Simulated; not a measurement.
# SrO6B2Sn, r2SCAN: a self-consistent calculation at fixed positions

Program: an electronic-structure code (development build), plane waves with its own PAW datasets. The cell is disordered. It was generated, and needn't be a real material.

## Input

Lengths are in Å, energies in eV and positions fractional. Keys for the starting density, mixing and convergence are left out.

```yaml
crystal:
  lattice:
    - [5.069611, -0.135544, -1.655432]
    - [0.0713, 5.43849, -0.304851]
    - [0.667168, -0.132174, 4.574455]
  atoms:
    - { symbol: Sr, position: [0.276685, 0.488027, 0.370598] }
    - { symbol: O, position: [0.65712, 0.836172, 0.593996] }
    - { symbol: O, position: [0.920308, 0.624658, 0.729143] }
    - { symbol: O, position: [0.528971, 0.771716, 0.029358] }
    - { symbol: O, position: [0.909819, 0.109621, 0.249078] }
    - { symbol: O, position: [0.2136, 0.958177, 0.141407] }
    - { symbol: O, position: [0.888032, 0.779424, 0.098106] }
    - { symbol: B, position: [0.325819, 0.006969, 0.613953] }
    - { symbol: B, position: [0.551738, 0.141099, 0.027095] }
    - { symbol: Sn, position: [0.924098, 0.190156, 0.759842] }
kpoints:
  mp_grid: { grid: [4, 4, 4], shift: [0.0, 0.0, 0.5] }
magnetization:
  spin_polarized: false
scf:
  occupations: { method: fermi_dirac }
  lower_state_search: "off"
hamiltonian:
  pseudopotentials: { kind: paw }
  xc: r2scan
basis:
  ecutwfc: 500
```

## Result

- Free energy: -13296.0304 eV per cell, -1329.6030 eV per atom (its zero depends on the PAW datasets)
- Energy extrapolated to zero smearing: -13295.9619 eV per cell
- Valence electrons: 66
- k-points at the start of the run: 32
- Spin: not polarised

Electrons near each atom are the smooth valence density's integral over a sphere (radii in Å: Sr 1.40, O 0.95, B 1.15, Sn 1.40). The spheres may overlap, only waves up to 11 Å⁻¹ are summed, and the values aren't ionic charges.

| Atom | Electrons |
|---|---|
| Sr 1 | 7.97 |
| O 2 | 5.41 |
| O 3 | 5.38 |
| O 4 | 5.34 |
| O 5 | 5.51 |
| O 6 | 5.41 |
| O 7 | 5.28 |
| B 8 | 2.19 |
| B 9 | 2.21 |
| Sn 10 | 12.06 |

Long-wave Fourier components of the smooth valence density, as its integral over the cell times exp(-iG·r), in electrons:

| h k l | d, Å | Re | Im |
|---|---|---|---|
| 0 1 0 | 5.429 | 10.6 | 4.36 |
| 1 0 0 | 5.258 | 12.0 | 5.99 |
| 0 0 1 | 4.543 | 4.21 | 1.51 |
| 1 -1 0 | 3.795 | 4.47 | 14.1 |
| 1 0 -1 | 3.767 | 11.9 | -2.98 |
| 1 1 0 | 3.759 | -0.16 | -4.74 |
| 0 1 -1 | 3.634 | 2.42 | 5.56 |
| 0 1 1 | 3.351 | 9.83 | 1.98 |
| 1 1 -1 | 3.188 | -3.89 | 0.59 |
| 1 0 1 | 3.181 | -9.16 | 6.43 |
| 1 -1 -1 | 3.010 | 2.11 | -0.79 |
| 1 -1 1 | 2.824 | -2.11 | -10.5 |
| 0 2 0 | 2.714 | -6.07 | -5.60 |
| 1 1 1 | 2.672 | 7.89 | -9.87 |

This state isn't known to be the ground state.
